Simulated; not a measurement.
# Sr3As3Na3, a composed functional: a self-consistent calculation at fixed positions

Program: an electronic-structure code (development build), plane waves with its own PAW datasets. The cell is a crystal's, with a point defect. It was generated, and needn't be a real material.

## Input

Lengths are in Å, energies in eV and positions fractional. Keys for the starting density, mixing and convergence are left out.

```yaml
crystal:
  lattice:
    - [3.878, 6.638731, 0.149871]
    - [-3.501307, 6.421247, 0.074615]
    - [0.044073, 0.075904, 4.60379]
  atoms:
    - { symbol: Sr, position: [0.590091, 0.381189, 0.516763] }
    - { symbol: Sr, position: [0.413825, 0.996377, 0.508865] }
    - { symbol: Sr, position: [0.005011, 0.558821, 0.5026] }
    - { symbol: As, position: [0.995988, 0.96552, 0.509574] }
    - { symbol: As, position: [0.34373, 0.323173, 0.014212] }
    - { symbol: Na, position: [0.666111, 0.665536, 0.0061] }
    - { symbol: As, position: [0.241265, 0.755582, 0.982765] }
    - { symbol: Na, position: [0.772244, 0.972758, 0.004295] }
    - { symbol: Na, position: [0.999269, 0.238313, 0.953768] }
kpoints:
  mp_grid: { grid: [3, 3, 4], shift: [0.5, 0.0, 0.0] }
magnetization:
  spin_polarized: false
scf:
  occupations: { method: fermi_dirac }
  lower_state_search: "off"
hamiltonian:
  pseudopotentials: { kind: paw }
  xc: { exchange: rpbe, correlation: vwn5 }
basis:
  ecutwfc: 420
```

## Result

- Free energy: -29984.4237 eV per cell, -3331.6026 eV per atom (its zero depends on the PAW datasets)
- Energy extrapolated to zero smearing: -29984.3468 eV per cell
- Valence electrons: 102
- k-points at the start of the run: 19
- Spin: not polarised

Electrons near each atom are the smooth valence density's integral over a sphere (radii in Å: Sr 1.40, As 1.40, Na 1.40). The spheres may overlap, only waves up to 11 Å⁻¹ are summed, and the values aren't ionic charges.

| Atom | Electrons |
|---|---|
| Sr 1 | 8.13 |
| Sr 2 | 8.11 |
| Sr 3 | 8.13 |
| As 4 | 14.10 |
| As 5 | 14.16 |
| Na 6 | 8.52 |
| As 7 | 13.94 |
| Na 8 | 8.45 |
| Na 9 | 8.42 |

Long-wave Fourier components of the smooth valence density, as the integral over the cell of the density times exp(-iG·r), in electrons:

| h k l | d, Å | Re | Im |
|---|---|---|---|
| 1 0 0 | 6.580 | 6.33 | -9.47 |
| 1 1 0 | 6.519 | 10.1 | 8.55 |
| 0 1 0 | 6.262 | 6.90 | 2.24 |
| 0 0 1 | 4.601 | 14.8 | 3.90 |
| 2 1 0 | 3.842 | 16.4 | -5.55 |
| 1 0 1 | 3.830 | -8.47 | -5.28 |
| 1 1 1 | 3.819 | -1.48 | 4.39 |
| 1 0 -1 | 3.714 | -9.57 | -10.6 |
| 0 1 1 | 3.708 | -7.67 | 1.83 |
| 0 1 -1 | 3.708 | -8.41 | -0.26 |
| 1 1 -1 | 3.702 | -6.97 | -1.76 |
| 1 -1 0 | 3.684 | 12.3 | -1.06 |
| 1 2 0 | 3.652 | 16.6 | 11.5 |
| 2 0 0 | 3.290 | 2.49 | 4.96 |

This state isn't known to be the ground state.
